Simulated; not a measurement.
# Ca2Ni2Ga4, r2SCAN +U: a self-consistent calculation at fixed positions

Program: an electronic-structure code (development build), plane waves with its own PAW datasets. The cell is strained, with displaced atoms. It was generated, and needn't be a real material.

## Input

Lengths are in Å, energies in eV and positions fractional. Keys for the starting density, mixing and convergence are left out.

```yaml
crystal:
  lattice:
    - [3.943956, 0.062108, 0.007907]
    - [1.892664, -4.999545, -0.023718]
    - [-0.01356, -0.037162, -6.750564]
  atoms:
    - { symbol: Ca, position: [0.451827, 0.118231, 0.257998] }
    - { symbol: Ca, position: [0.54976, 0.873269, 0.732346] }
    - { symbol: Ni, position: [0.290862, 0.427131, 0.752138] }
    - { symbol: Ni, position: [0.735084, 0.556173, 0.248344] }
    - { symbol: Ga, position: [0.154801, 0.660782, 0.433727] }
    - { symbol: Ga, position: [0.851956, 0.322932, 0.965022] }
    - { symbol: Ga, position: [0.85557, 0.311401, 0.546428] }
    - { symbol: Ga, position: [0.174525, 0.683167, 0.057642] }
kpoints:
  mp_grid: { grid: [5, 4, 3], shift: [0.0, 0.5, 0.0] }
magnetization:
  spin_polarized: false
scf:
  occupations: { method: fermi_dirac }
  lower_state_search: "off"
hamiltonian:
  pseudopotentials: { kind: paw }
  xc: r2scan
  hubbard:
    projectors: all-electron-ortho-atomic
    sites: [{ species: Ga, l: d, u_eff: 9.34 }]
basis:
  ecutwfc: 500
```

## Result

- Free energy: -30498.6893 eV per cell, -3812.3362 eV per atom (its zero depends on the PAW datasets)
- Energy extrapolated to zero smearing: -30498.6456 eV per cell
- Valence electrons: 108
- k-points at the start of the run: 30
- Spin: not polarised

Electrons near each atom are the smooth valence density's integral over a sphere (radii in Å: Ca 1.40, Ni 1.38, Ga 1.40). The spheres may overlap, only waves up to 11 Å⁻¹ are summed, and the values aren't ionic charges.

| Atom | Electrons |
|---|---|
| Ca 1 | 8.59 |
| Ca 2 | 8.56 |
| Ni 3 | 17.89 |
| Ni 4 | 18.13 |
| Ga 5 | 12.37 |
| Ga 6 | 12.29 |
| Ga 7 | 12.27 |
| Ga 8 | 12.28 |

Eigenvalues of the Hubbard occupation matrices (for one spin):

- Ga 5 3d: 1.00 1.00 1.00 1.00 1.00
- Ga 6 3d: 1.00 1.00 1.00 1.00 1.00
- Ga 7 3d: 1.00 1.00 1.00 1.00 1.00
- Ga 8 3d: 1.00 1.00 1.00 1.00 1.00

Long-wave Fourier components of the smooth valence density, as its integral over the cell times exp(-iG·r), in electrons:

| h k l | d, Å | Re | Im |
|---|---|---|---|
| 0 0 1 | 6.750 | -0.52 | -3.08 |
| 0 1 0 | 5.029 | -38.3 | -1.98 |
| 0 1 1 | 4.054 | 13.5 | 2.59 |
| 0 1 -1 | 4.012 | -15.0 | -1.37 |
| 1 0 0 | 3.710 | 4.91 | -0.80 |
| 1 1 0 | 3.632 | 1.52 | -0.68 |
| 0 0 2 | 3.375 | -10.4 | -1.13 |
| 1 0 -1 | 3.262 | -14.4 | 2.40 |
| 1 0 1 | 3.241 | 14.2 | -3.63 |
| 1 1 1 | 3.199 | -9.44 | -1.57 |
| 1 1 -1 | 3.198 | 14.4 | -0.80 |
| 0 1 2 | 2.817 | 4.82 | -3.14 |
| 0 1 -2 | 2.788 | 4.61 | -0.33 |
| 1 -1 0 | 2.595 | -23.8 | 1.33 |

This state isn't known to be the ground state.
